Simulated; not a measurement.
# YF6, PBE: a self-consistent calculation at fixed positions

Program: an electronic-structure code (development build), plane waves with its own PAW datasets. The cell is a known structure type with other elements put in, at an estimated volume. It was generated, and needn't be a real material.

## Input

Lengths are in Å, energies in eV and positions fractional. Keys for the starting density, mixing and convergence are left out.

```yaml
crystal:
  lattice:
    - [4.618334, 0.0, 0.0]
    - [0.0, 4.618334, 0.0]
    - [0.0, 0.0, 4.618334]
  atoms:
    - { symbol: "Y", position: [0.0, 0.0, 0.0] }
    - { symbol: F, position: [0.5, 0.5, 0.207] }
    - { symbol: F, position: [0.5, 0.5, 0.793] }
    - { symbol: F, position: [0.207, 0.5, 0.5] }
    - { symbol: F, position: [0.793, 0.5, 0.5] }
    - { symbol: F, position: [0.5, 0.207, 0.5] }
    - { symbol: F, position: [0.5, 0.793, 0.5] }
kpoints:
  mp_grid: { grid: [4, 4, 4], shift: [0.5, 0.5, 0.5] }
magnetization:
  spin_polarized: false
scf:
  occupations: { method: fermi_dirac }
  lower_state_search: "off"
hamiltonian:
  pseudopotentials: { kind: paw }
  xc: pbe
basis:
  ecutwfc: 420
```

## Result

- Free energy: -8680.0785 eV per cell, -1240.0112 eV per atom (its zero depends on the PAW datasets)
- Energy extrapolated to zero smearing: -8679.9697 eV per cell
- Valence electrons: 53
- k-points at the start of the run: 4
- Spin: not polarised

Electrons near each atom are the smooth valence density's integral over a sphere (radii in Å: Y 1.40, F 0.96). The spheres may overlap, only waves up to 11 Å⁻¹ are summed, and the values aren't ionic charges.

| Atom | Electrons |
|---|---|
| Y 1 | 8.31 |
| F 2 | 6.57 |
| F 3 | 6.57 |
| F 4 | 6.57 |
| F 5 | 6.57 |
| F 6 | 6.57 |
| F 7 | 6.57 |

Long-wave Fourier components of the smooth valence density, as its integral over the cell times exp(-iG·r), in electrons:

| h k l | d, Å | Re | Im |
|---|---|---|---|
| 0 0 1 | 4.618 | -14.7 | 0.00 |
| 0 1 0 | 4.618 | -14.7 | 0.00 |
| 1 0 0 | 4.618 | -14.7 | 0.00 |
| 0 1 1 | 3.266 | 10.6 | 0.00 |
| 0 1 -1 | 3.266 | 10.6 | 0.00 |
| 1 0 1 | 3.266 | 10.6 | 0.00 |
| 1 0 -1 | 3.266 | 10.6 | 0.00 |
| 1 1 0 | 3.266 | 10.6 | 0.00 |
| 1 -1 0 | 3.266 | 10.6 | 0.00 |
| 1 1 1 | 2.666 | 12.9 | 0.00 |
| 1 1 -1 | 2.666 | 12.9 | 0.00 |
| 1 -1 1 | 2.666 | 12.9 | 0.00 |
| 1 -1 -1 | 2.666 | 12.9 | 0.00 |
| 0 0 2 | 2.309 | 13.8 | 0.00 |

This state isn't known to be the ground state.
